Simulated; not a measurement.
# Hg2Sb2F2, r2SCAN: a self-consistent calculation at fixed positions

Program: an electronic-structure code (development build), plane waves with its own PAW datasets. The cell is a known structure type with other elements put in, then strained and with its atoms displaced. It was generated, and needn't be a real material.

## Input

Lengths are in Å, energies in eV and positions fractional. Keys for the starting density, mixing and convergence are left out.

```yaml
crystal:
  lattice:
    - [4.02554, -0.028555, 0.048292]
    - [-0.028555, 3.940167, 0.003323]
    - [0.087688, 0.006033, 6.997468]
  atoms:
    - { symbol: Hg, position: [0.004809, 0.503092, 0.19981] }
    - { symbol: Hg, position: [0.498434, 0.00176, 0.809164] }
    - { symbol: Sb, position: [0.004945, 0.48989, 0.648753] }
    - { symbol: Sb, position: [0.496022, 0.005513, 0.350238] }
    - { symbol: F, position: [0.488527, 0.505761, 0.998358] }
    - { symbol: F, position: [0.996107, 0.999914, 0.995424] }
kpoints:
  mp_grid: { grid: [5, 5, 3], shift: [0.0, 0.5, 0.5] }
magnetization:
  spin_polarized: false
scf:
  occupations: { method: fermi_dirac }
  lower_state_search: "off"
hamiltonian:
  pseudopotentials: { kind: paw }
  xc: r2scan
basis:
  ecutwfc: 500
```

## Result

- Free energy: -42270.5988 eV per cell, -7045.0998 eV per atom (its zero depends on the PAW datasets)
- Energy extrapolated to zero smearing: -42270.5539 eV per cell
- Valence electrons: 84
- k-points at the start of the run: 38
- Spin: not polarised

Electrons near each atom are the smooth valence density's integral over a sphere (radii in Å: Hg 1.40, Sb 1.40, F 0.96). The spheres may overlap, only waves up to 11 Å⁻¹ are summed, and the values aren't ionic charges.

| Atom | Electrons |
|---|---|
| Hg 1 | 18.54 |
| Hg 2 | 18.54 |
| Sb 3 | 12.93 |
| Sb 4 | 12.94 |
| F 5 | 6.71 |
| F 6 | 6.71 |

Long-wave Fourier components of the smooth valence density, as its integral over the cell times exp(-iG·r), in electrons:

| h k l | d, Å | Re | Im |
|---|---|---|---|
| 0 0 1 | 6.996 | 9.83 | -0.13 |
| 1 0 0 | 4.024 | 0.00 | -1.49 |
| 0 1 0 | 3.940 | 0.03 | -0.70 |
| 1 0 1 | 3.526 | -1.00 | -10.5 |
| 0 0 2 | 3.498 | -15.9 | 1.64 |
| 1 0 -1 | 3.452 | -0.55 | 10.1 |
| 0 1 1 | 3.436 | 1.40 | 11.3 |
| 0 1 -1 | 3.430 | 0.15 | -9.65 |
| 1 -1 0 | 2.836 | -29.9 | 0.86 |
| 1 1 0 | 2.795 | -29.5 | 0.73 |
| 1 0 2 | 2.673 | -0.86 | -28.9 |
| 1 -1 1 | 2.643 | 11.4 | 0.91 |
| 0 1 2 | 2.618 | 0.67 | 29.3 |
| 1 -1 -1 | 2.614 | 12.6 | 0.00 |

This state isn't known to be the ground state.
